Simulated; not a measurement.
# Y2SeFNd2, PBE: a self-consistent calculation at fixed positions

Program: an electronic-structure code (development build), plane waves with its own PAW datasets. The cell is a crystal's, with a point defect. It was generated, and needn't be a real material.

## Input

Lengths are in Å, energies in eV and positions fractional. Keys for the starting density, mixing and convergence are left out.

```yaml
crystal:
  lattice:
    - [4.142137, 0.003578, -0.003342]
    - [0.003578, 4.133681, 0.00233]
    - [-0.005868, 0.00409, 7.284487]
  atoms:
    - { symbol: "Y", position: [0.25514, 0.250126, 0.642944] }
    - { symbol: "Y", position: [0.753245, 0.76084, 0.352952] }
    - { symbol: Se, position: [0.761303, 0.257249, 0.992381] }
    - { symbol: F, position: [0.24375, 0.762066, 0.988807] }
    - { symbol: Nd, position: [0.25444, 0.240966, 0.231337] }
    - { symbol: Nd, position: [0.769817, 0.746647, 0.774074] }
kpoints:
  mp_grid: { grid: [4, 4, 3], shift: [0.0, 0.0, 0.0] }
magnetization:
  spin_polarized: false
scf:
  occupations: { method: fermi_dirac }
  lower_state_search: "off"
hamiltonian:
  pseudopotentials: { kind: paw }
  xc: pbe
basis:
  ecutwfc: 420
```

## Result

- Free energy: -28634.2156 eV per cell, -4772.3693 eV per atom (its zero depends on the PAW datasets)
- Energy extrapolated to zero smearing: -28633.6811 eV per cell
- Valence electrons: 73
- k-points at the start of the run: 26
- Spin: not polarised

Electrons near each atom are the smooth valence density's integral over a sphere (radii in Å: Y 1.40, Se 1.40, F 0.96, Nd 1.40). The spheres may overlap, only waves up to 11 Å⁻¹ are summed, and the values aren't ionic charges.

| Atom | Electrons |
|---|---|
| Y 1 | 9.13 |
| Y 2 | 9.13 |
| Se 3 | 15.46 |
| F 4 | 6.68 |
| Nd 5 | 11.90 |
| Nd 6 | 11.95 |

Long-wave Fourier components of the smooth valence density, as its integral over the cell times exp(-iG·r), in electrons:

| h k l | d, Å | Re | Im |
|---|---|---|---|
| 0 0 1 | 7.285 | 13.0 | 0.97 |
| 1 0 0 | 4.142 | 1.96 | 6.71 |
| 0 1 0 | 4.134 | 0.68 | -6.77 |
| 0 0 2 | 3.642 | -0.78 | 2.47 |
| 1 0 -1 | 3.603 | 7.36 | 5.61 |
| 1 0 1 | 3.598 | -4.82 | 7.64 |
| 0 1 1 | 3.597 | -6.12 | -6.82 |
| 0 1 -1 | 3.593 | 5.42 | -4.85 |
| 1 1 0 | 2.929 | -6.56 | -0.38 |
| 1 -1 0 | 2.923 | 6.45 | -1.71 |
| 1 0 -2 | 2.737 | 12.8 | 4.31 |
| 0 1 2 | 2.734 | -12.3 | -4.97 |
| 1 0 2 | 2.733 | -12.0 | 5.50 |
| 0 1 -2 | 2.731 | 11.5 | -5.34 |

This state isn't known to be the ground state.
